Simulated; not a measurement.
# Fe2Ho4S8, a composed functional +U: a self-consistent calculation at fixed positions

Program: an electronic-structure code (development build), plane waves with its own PAW datasets. The cell is a known structure type with other elements put in, at an estimated volume. It was generated, and needn't be a real material.

## Input

Lengths are in Å, energies in eV and positions fractional. Keys for the starting density, mixing and convergence are left out.

```yaml
crystal:
  lattice:
    - [0.0, 5.45039, 5.45039]
    - [5.45039, 0.0, 5.45039]
    - [5.45039, 5.45039, 0.0]
  atoms:
    - { symbol: Fe, position: [0.0, 0.0, 0.0] }
    - { symbol: Fe, position: [0.25, 0.25, 0.25] }
    - { symbol: Ho, position: [0.625, 0.625, 0.625] }
    - { symbol: Ho, position: [0.125, 0.625, 0.625] }
    - { symbol: Ho, position: [0.625, 0.625, 0.125] }
    - { symbol: Ho, position: [0.625, 0.125, 0.625] }
    - { symbol: S, position: [0.377, 0.377, 0.377] }
    - { symbol: S, position: [0.381, 0.873, 0.873] }
    - { symbol: S, position: [0.377, 0.377, 0.869] }
    - { symbol: S, position: [0.873, 0.381, 0.873] }
    - { symbol: S, position: [0.869, 0.377, 0.377] }
    - { symbol: S, position: [0.873, 0.873, 0.873] }
    - { symbol: S, position: [0.377, 0.869, 0.377] }
    - { symbol: S, position: [0.873, 0.873, 0.381] }
kpoints:
  mp_grid: { grid: [3, 3, 3], shift: [0.0, 0.0, 0.0] }
magnetization:
  spin_polarized: false
scf:
  occupations: { method: fermi_dirac }
hamiltonian:
  pseudopotentials: { kind: paw }
  xc: { exchange: { b88: 0.55, slater: 0.45 }, correlation: pbesol }
  hubbard:
    projectors: all-electron-ortho-atomic
    sites: [{ species: Fe, l: d, u_eff: 1.7 }]
basis:
  ecutwfc: 420
```

## Result

- Free energy: -60842.1404 eV per cell, -4345.8672 eV per atom (its zero depends on the PAW datasets)
- Energy extrapolated to zero smearing: -60840.7755 eV per cell
- Valence electrons: 164
- k-points at the start of the run: 4
- Spin: not polarised

Electrons near each atom are the smooth valence density's integral over a sphere (radii in Å: Fe 1.40, Ho 1.40, S 1.32). The spheres may overlap, only waves up to 11 Å⁻¹ are summed, and the values aren't ionic charges.

| Atom | Electrons |
|---|---|
| Fe 1 | 15.33 |
| Fe 2 | 15.33 |
| Ho 3 | 19.03 |
| Ho 4 | 19.03 |
| Ho 5 | 19.03 |
| Ho 6 | 19.03 |
| S 7 | 5.33 |
| S 8 | 5.33 |
| S 9 | 5.33 |
| S 10 | 5.33 |
| S 11 | 5.33 |
| S 12 | 5.33 |
| S 13 | 5.33 |
| S 14 | 5.33 |

Eigenvalues of the Hubbard occupation matrices (for one spin):

- Fe 1 3d: 0.49 0.49 0.49 0.95 0.95
- Fe 2 3d: 0.49 0.49 0.49 0.95 0.95

Long-wave Fourier components of the smooth valence density, as its integral over the cell times exp(-iG·r), in electrons:

| h k l | d, Å | Re | Im |
|---|---|---|---|
| 0 0 1 | 6.294 | -12.1 | 12.1 |
| 0 1 0 | 6.294 | -12.1 | 12.1 |
| 1 0 0 | 6.294 | -12.1 | 12.1 |
| 1 1 1 | 6.294 | -12.1 | -12.1 |
| 0 1 -1 | 3.854 | 25.4 | 0.00 |
| 1 0 -1 | 3.854 | 25.4 | 0.00 |
| 1 1 2 | 3.854 | 25.4 | 0.00 |
| 1 2 1 | 3.854 | 25.4 | 0.00 |
| 1 -1 0 | 3.854 | 25.4 | 0.00 |
| 2 1 1 | 3.854 | 25.4 | 0.00 |
| 0 1 2 | 3.287 | 32.1 | 32.1 |
| 0 2 1 | 3.287 | 32.1 | 32.1 |
| 1 0 2 | 3.287 | 32.1 | 32.1 |
| 1 1 -1 | 3.287 | 32.1 | -32.1 |

This state isn't known to be the ground state.
